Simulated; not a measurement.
# Pt4O6C2, a composed functional: a self-consistent calculation at fixed positions

Program: an electronic-structure code (development build), plane waves with its own PAW datasets. The cell is a known structure type with other elements put in, at an estimated volume. It was generated, and needn't be a real material.

## Input

Lengths are in Å, energies in eV and positions fractional. Keys for the starting density, mixing and convergence are left out.

```yaml
crystal:
  lattice:
    - [4.678373, 0.0, 0.0]
    - [0.0, 9.207005, 0.0]
    - [-0.107913, 0.0, 3.135281]
  atoms:
    - { symbol: Pt, position: [0.21142, 0.07801, 0.21877] }
    - { symbol: Pt, position: [0.78858, 0.57801, 0.78123] }
    - { symbol: Pt, position: [0.78858, 0.92199, 0.78123] }
    - { symbol: Pt, position: [0.21142, 0.42199, 0.21877] }
    - { symbol: O, position: [0.97811, 0.25, 0.89] }
    - { symbol: O, position: [0.02189, 0.75, 0.11] }
    - { symbol: O, position: [0.38895, 0.63624, 0.33011] }
    - { symbol: O, position: [0.61105, 0.13624, 0.66989] }
    - { symbol: O, position: [0.61105, 0.36376, 0.66989] }
    - { symbol: O, position: [0.38895, 0.86376, 0.33011] }
    - { symbol: C, position: [0.26655, 0.75, 0.26433] }
    - { symbol: C, position: [0.73345, 0.25, 0.73567] }
kpoints:
  mp_grid: { grid: [4, 2, 6], shift: [0.0, 0.0, 0.0] }
magnetization:
  spin_polarized: false
scf:
  occupations: { method: fermi_dirac }
  lower_state_search: "off"
hamiltonian:
  pseudopotentials: { kind: paw }
  xc: { exchange: rpbe, correlation: pbe }
basis:
  ecutwfc: 420
```

## Result

- Free energy: -54051.5316 eV per cell, -4504.2943 eV per atom (its zero depends on the PAW datasets)
- Energy extrapolated to zero smearing: -54051.3973 eV per cell
- Valence electrons: 116
- k-points at the start of the run: 28
- Spin: not polarised

Electrons near each atom are the smooth valence density's integral over a sphere (radii in Å: Pt 1.40, O 0.95, C 1.06). The spheres may overlap, only waves up to 11 Å⁻¹ are summed, and the values aren't ionic charges.

| Atom | Electrons |
|---|---|
| Pt 1 | 16.78 |
| Pt 2 | 16.78 |
| Pt 3 | 16.78 |
| Pt 4 | 16.78 |
| O 5 | 6.06 |
| O 6 | 6.06 |
| O 7 | 6.08 |
| O 8 | 6.08 |
| O 9 | 6.08 |
| O 10 | 6.08 |
| C 11 | 6.91 |
| C 12 | 6.91 |

Long-wave Fourier components of the smooth valence density, as its integral over the cell times exp(-iG·r), in electrons:

| h k l | d, Å | Re | Im |
|---|---|---|---|
| 1 0 0 | 4.676 | 7.68 | 0.00 |
| 0 2 0 | 4.604 | 12.8 | 0.00 |
| 1 1 0 | 4.169 | -8.21 | 0.00 |
| 1 -1 0 | 4.169 | 8.21 | 0.00 |
| 1 2 0 | 3.280 | -0.09 | 0.00 |
| 1 -2 0 | 3.280 | -0.09 | 0.00 |
| 0 0 1 | 3.135 | 6.64 | 0.00 |
| 0 1 1 | 2.968 | 1.50 | 0.00 |
| 0 1 -1 | 2.968 | -1.50 | 0.00 |
| 1 0 -1 | 2.647 | 63.1 | 0.00 |
| 0 2 1 | 2.591 | -0.36 | 0.00 |
| 0 2 -1 | 2.591 | -0.36 | 0.00 |
| 1 3 0 | 2.566 | -34.8 | 0.00 |
| 1 -3 0 | 2.566 | 34.8 | 0.00 |

This state isn't known to be the ground state.
